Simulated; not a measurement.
# Yb2C2N6H6, PBE: a self-consistent calculation at fixed positions

Program: an electronic-structure code (development build), plane waves with its own PAW datasets. The cell is strained, with displaced atoms. It was generated, and needn't be a real material.

## Input

Lengths are in Å, energies in eV and positions fractional. Keys for the starting density, mixing and convergence are left out.

```yaml
crystal:
  lattice:
    - [2.660652, 4.501336, 0.019296]
    - [-2.64915, 4.49469, 0.039479]
    - [-0.025597, 0.043036, 6.679054]
  atoms:
    - { symbol: Yb, position: [0.998761, 0.002536, 0.99707] }
    - { symbol: Yb, position: [0.997597, 0.000753, 0.500174] }
    - { symbol: C, position: [0.337069, 0.329775, 0.2548] }
    - { symbol: C, position: [0.670091, 0.669466, 0.74856] }
    - { symbol: "N", position: [0.314552, 0.081784, 0.249436] }
    - { symbol: "N", position: [0.921541, 0.393859, 0.749945] }
    - { symbol: "N", position: [0.601603, 0.31672, 0.250248] }
    - { symbol: "N", position: [0.677936, 0.918635, 0.752507] }
    - { symbol: "N", position: [0.08638, 0.597878, 0.249128] }
    - { symbol: "N", position: [0.396955, 0.689629, 0.752215] }
    - { symbol: H, position: [0.528913, 0.910506, 0.249981] }
    - { symbol: H, position: [0.091094, 0.438187, 0.748392] }
    - { symbol: H, position: [0.559573, 0.524355, 0.253598] }
    - { symbol: H, position: [0.468447, 0.087104, 0.745838] }
    - { symbol: H, position: [0.911627, 0.560987, 0.243915] }
    - { symbol: H, position: [0.440376, 0.475014, 0.75157] }
kpoints:
  mp_grid: { grid: [4, 4, 3], shift: [0.5, 0.0, 0.5] }
magnetization:
  spin_polarized: false
scf:
  occupations: { method: fermi_dirac }
  lower_state_search: "off"
hamiltonian:
  pseudopotentials: { kind: paw }
  xc: pbe
basis:
  ecutwfc: 420
```

## Result

- Free energy: -30498.7868 eV per cell, -1906.1742 eV per atom (its zero depends on the PAW datasets)
- Energy extrapolated to zero smearing: -30498.7383 eV per cell
- Valence electrons: 92
- k-points at the start of the run: 24
- Spin: not polarised

Electrons near each atom are the smooth valence density's integral over a sphere (radii in Å: Yb 1.40, C 1.06, N 1.02, H 0.66). The spheres may overlap, only waves up to 11 Å⁻¹ are summed, and the values aren't ionic charges.

| Atom | Electrons |
|---|---|
| Yb 1 | 22.10 |
| Yb 2 | 22.09 |
| C 3 | 5.17 |
| C 4 | 5.14 |
| N 5 | 5.39 |
| N 6 | 5.35 |
| N 7 | 5.44 |
| N 8 | 5.47 |
| N 9 | 5.37 |
| N 10 | 5.37 |
| H 11 | 0.93 |
| H 12 | 0.98 |
| H 13 | 1.02 |
| H 14 | 0.97 |
| H 15 | 0.97 |
| H 16 | 0.96 |

Long-wave Fourier components of the smooth valence density, as its integral over the cell times exp(-iG·r), in electrons:

| h k l | d, Å | Re | Im |
|---|---|---|---|
| 0 0 1 | 6.678 | 0.03 | 0.42 |
| 1 0 0 | 4.578 | 32.4 | 0.18 |
| 0 1 0 | 4.567 | 32.7 | -0.54 |
| 1 1 0 | 4.498 | 32.2 | -0.18 |
| 0 1 1 | 3.793 | -9.72 | 0.59 |
| 1 0 1 | 3.776 | -9.55 | 0.32 |
| 1 0 -1 | 3.776 | 9.61 | -0.50 |
| 1 1 1 | 3.753 | 9.81 | -0.26 |
| 0 1 -1 | 3.747 | 9.75 | -0.68 |
| 1 1 -1 | 3.708 | -9.71 | -0.48 |
| 0 0 2 | 3.339 | 4.19 | 0.82 |
| 0 1 2 | 2.713 | 35.8 | 0.33 |
| 1 1 2 | 2.698 | 35.9 | 0.82 |
| 1 0 2 | 2.698 | 36.0 | 0.83 |

This state isn't known to be the ground state.
